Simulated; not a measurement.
# PbMo, a composed functional: a self-consistent calculation at fixed positions

Program: an electronic-structure code (development build), plane waves with its own PAW datasets. The cell is a known structure type with other elements put in, then strained and with its atoms displaced. It was generated, and needn't be a real material.

## Input

Lengths are in Å, energies in eV and positions fractional. Keys for the starting density, mixing and convergence are left out.

```yaml
crystal:
  lattice:
    - [3.709908, -0.008345, 0.043996]
    - [-0.008345, 3.643477, 0.046602]
    - [0.043996, 0.046602, 3.558831]
  atoms:
    - { symbol: Pb, position: [0.973361, 0.983601, 0.019633] }
    - { symbol: Mo, position: [0.518804, 0.503401, 0.467688] }
kpoints:
  mp_grid: { grid: [5, 5, 5], shift: [0.0, 0.5, 0.5] }
magnetization:
  spin_polarized: false
scf:
  occupations: { method: cold, width: 0.1199 }
  lower_state_search: "off"
hamiltonian:
  pseudopotentials: { kind: paw }
  xc: { exchange: rpbe, correlation: pbe }
basis:
  ecutwfc: 420
```

## Result

- Free energy: -16882.3095 eV per cell, -8441.1548 eV per atom (its zero depends on the PAW datasets)
- Energy extrapolated to zero smearing: -16882.3082 eV per cell
- Valence electrons: 28
- k-points at the start of the run: 63
- Spin: not polarised

Electrons near each atom are the smooth valence density's integral over a sphere (radii in Å: Pb 1.40, Mo 1.40). The spheres may overlap, only waves up to 11 Å⁻¹ are summed, and the values aren't ionic charges.

| Atom | Electrons |
|---|---|
| Pb 1 | 12.07 |
| Mo 2 | 12.25 |

Long-wave Fourier components of the smooth valence density, as its integral over the cell times exp(-iG·r), in electrons:

| h k l | d, Å | Re | Im |
|---|---|---|---|
| 1 0 0 | 3.709 | -0.29 | 2.62 |
| 0 1 0 | 3.643 | -0.26 | 1.12 |
| 0 0 1 | 3.557 | -0.08 | -2.91 |
| 1 -1 0 | 2.605 | 12.8 | -0.23 |
| 1 0 1 | 2.599 | 12.8 | 0.83 |
| 1 1 0 | 2.592 | 12.5 | 0.76 |
| 0 1 1 | 2.579 | 12.5 | 1.04 |
| 1 0 -1 | 2.537 | 11.8 | -0.25 |
| 0 1 -1 | 2.513 | 11.9 | -0.03 |
| 1 1 1 | 2.131 | -0.17 | 0.39 |
| 1 -1 -1 | 2.103 | 0.02 | 2.27 |
| 1 -1 1 | 2.100 | -0.11 | -0.78 |
| 1 1 -1 | 2.061 | -0.18 | 3.24 |
| 2 0 0 | 1.855 | 7.23 | 0.31 |

This state isn't known to be the ground state.
